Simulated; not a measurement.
# Sb4N2Br6, r2SCAN: a self-consistent calculation at fixed positions

Program: an electronic-structure code (development build), plane waves with its own PAW datasets. The cell is a known structure type with other elements put in, then strained and with its atoms displaced. It was generated, and needn't be a real material.

## Input

Lengths are in Å, energies in eV and positions fractional. Keys for the starting density, mixing and convergence are left out.

```yaml
crystal:
  lattice:
    - [-0.046666, 0.213929, 6.442331]
    - [6.285967, -3.212575, 3.049428]
    - [6.446945, 3.438239, -3.152816]
  atoms:
    - { symbol: Sb, position: [0.170182, 0.940231, 0.241717] }
    - { symbol: Sb, position: [0.83686, 0.06992, 0.729279] }
    - { symbol: Sb, position: [0.342674, 0.259477, 0.932395] }
    - { symbol: Sb, position: [0.681815, 0.750563, 0.076307] }
    - { symbol: "N", position: [0.24987, 0.994342, 0.001152] }
    - { symbol: "N", position: [0.756269, 0.975984, 0.007474] }
    - { symbol: Br, position: [0.727494, 0.513346, 0.492357] }
    - { symbol: Br, position: [0.231006, 0.506438, 0.487308] }
    - { symbol: Br, position: [0.308944, 0.977278, 0.614134] }
    - { symbol: Br, position: [0.680073, 0.017546, 0.366166] }
    - { symbol: Br, position: [0.167416, 0.637526, 0.977183] }
    - { symbol: Br, position: [0.80903, 0.393513, 0.011767] }
kpoints:
  mp_grid: { grid: [4, 3, 3], shift: [0.5, 0.0, 0.5] }
magnetization:
  spin_polarized: false
scf:
  occupations: { method: fermi_dirac }
  lower_state_search: "off"
hamiltonian:
  pseudopotentials: { kind: paw }
  xc: r2scan
basis:
  ecutwfc: 500
```

## Result

- Free energy: -43524.2627 eV per cell, -3627.0219 eV per atom (its zero depends on the PAW datasets)
- Energy extrapolated to zero smearing: -43524.2620 eV per cell
- Valence electrons: 112
- k-points at the start of the run: 18
- Spin: not polarised

Electrons near each atom are the smooth valence density's integral over a sphere (radii in Å: Sb 1.40, N 1.02, Br 1.40). The spheres may overlap, only waves up to 11 Å⁻¹ are summed, and the values aren't ionic charges.

| Atom | Electrons |
|---|---|
| Sb 1 | 12.91 |
| Sb 2 | 12.81 |
| Sb 3 | 12.84 |
| Sb 4 | 13.13 |
| N 5 | 4.80 |
| N 6 | 4.88 |
| Br 7 | 6.13 |
| Br 8 | 6.12 |
| Br 9 | 6.11 |
| Br 10 | 6.14 |
| Br 11 | 6.18 |
| Br 12 | 6.14 |

Long-wave Fourier components of the smooth valence density, as its integral over the cell times exp(-iG·r), in electrons:

| h k l | d, Å | Re | Im |
|---|---|---|---|
| 0 1 1 | 6.363 | 22.3 | 0.44 |
| 0 0 1 | 6.122 | 22.8 | -1.80 |
| 0 1 0 | 5.945 | 23.2 | 1.83 |
| 1 0 -1 | 5.779 | 0.45 | -0.97 |
| 1 1 0 | 5.700 | -1.34 | 0.85 |
| 1 0 0 | 4.857 | 0.79 | 0.76 |
| 1 1 -1 | 4.536 | -0.93 | -1.03 |
| 1 1 1 | 3.883 | -24.7 | 3.14 |
| 1 -1 -1 | 3.839 | 23.7 | -2.77 |
| 1 0 -2 | 3.757 | -23.1 | 2.07 |
| 0 1 2 | 3.665 | -8.76 | -4.06 |
| 1 2 0 | 3.633 | 21.7 | -2.49 |
| 1 -1 -2 | 3.569 | 0.84 | -0.58 |
| 0 2 1 | 3.551 | -9.48 | 2.91 |

This state isn't known to be the ground state.
